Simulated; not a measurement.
# I3CsGe, a composed functional: a self-consistent calculation at fixed positions

Program: an electronic-structure code (development build), plane waves with its own PAW datasets. The cell is disordered. It was generated, and needn't be a real material.

## Input

Lengths are in Å, energies in eV and positions fractional. Keys for the starting density, mixing and convergence are left out.

```yaml
crystal:
  lattice:
    - [5.797245, 0.333676, -0.218839]
    - [-0.016143, 5.937429, 0.283038]
    - [0.319571, -0.418455, 6.797433]
  atoms:
    - { symbol: I, position: [0.376977, 0.576462, 0.155839] }
    - { symbol: I, position: [0.2948, 0.082802, 0.472688] }
    - { symbol: I, position: [0.789294, 0.190383, 0.263294] }
    - { symbol: Cs, position: [0.815765, 0.678142, 0.679971] }
    - { symbol: Ge, position: [0.16337, 0.169016, 0.921347] }
kpoints:
  mp_grid: { grid: [3, 3, 3], shift: [0.5, 0.5, 0.5] }
magnetization:
  spin_polarized: false
scf:
  occupations: { method: fermi_dirac }
  lower_state_search: "off"
hamiltonian:
  pseudopotentials: { kind: paw }
  xc:
    exchange: { pbe: { weight: 1.0, kappa: 0.891, mu: 0.2767 } }
    correlation: pbesol
basis:
  ecutwfc: 420
```

## Result

- Free energy: -32798.8565 eV per cell, -6559.7713 eV per atom (its zero depends on the PAW datasets)
- Energy extrapolated to zero smearing: -32798.8146 eV per cell
- Valence electrons: 74
- k-points at the start of the run: 14
- Spin: not polarised

Electrons near each atom are the smooth valence density's integral over a sphere (radii in Å: I 1.40, Cs 1.40, Ge 1.40). The spheres may overlap, only waves up to 11 Å⁻¹ are summed, and the values aren't ionic charges.

| Atom | Electrons |
|---|---|
| I 1 | 15.02 |
| I 2 | 15.07 |
| I 3 | 15.08 |
| Cs 4 | 6.66 |
| Ge 5 | 12.29 |

Long-wave Fourier components of the smooth valence density, as its integral over the cell times exp(-iG·r), in electrons:

| h k l | d, Å | Re | Im |
|---|---|---|---|
| 0 0 1 | 6.817 | 0.46 | -18.1 |
| 0 1 0 | 5.935 | 8.29 | -19.1 |
| 1 0 0 | 5.803 | -2.00 | -14.7 |
| 0 1 -1 | 4.508 | -4.61 | -3.39 |
| 0 1 1 | 4.445 | -20.1 | 3.73 |
| 1 0 1 | 4.433 | 5.66 | 5.51 |
| 1 0 -1 | 4.405 | -1.02 | -14.0 |
| 1 1 0 | 4.264 | 5.33 | -13.5 |
| 1 -1 0 | 4.044 | 10.7 | 3.85 |
| 1 1 -1 | 3.624 | 3.33 | 27.4 |
| 1 1 1 | 3.606 | 18.1 | -23.7 |
| 1 -1 1 | 3.500 | 24.4 | 31.1 |
| 1 -1 -1 | 3.456 | -8.09 | 4.94 |
| 0 0 2 | 3.409 | -1.37 | 0.71 |

This state isn't known to be the ground state.
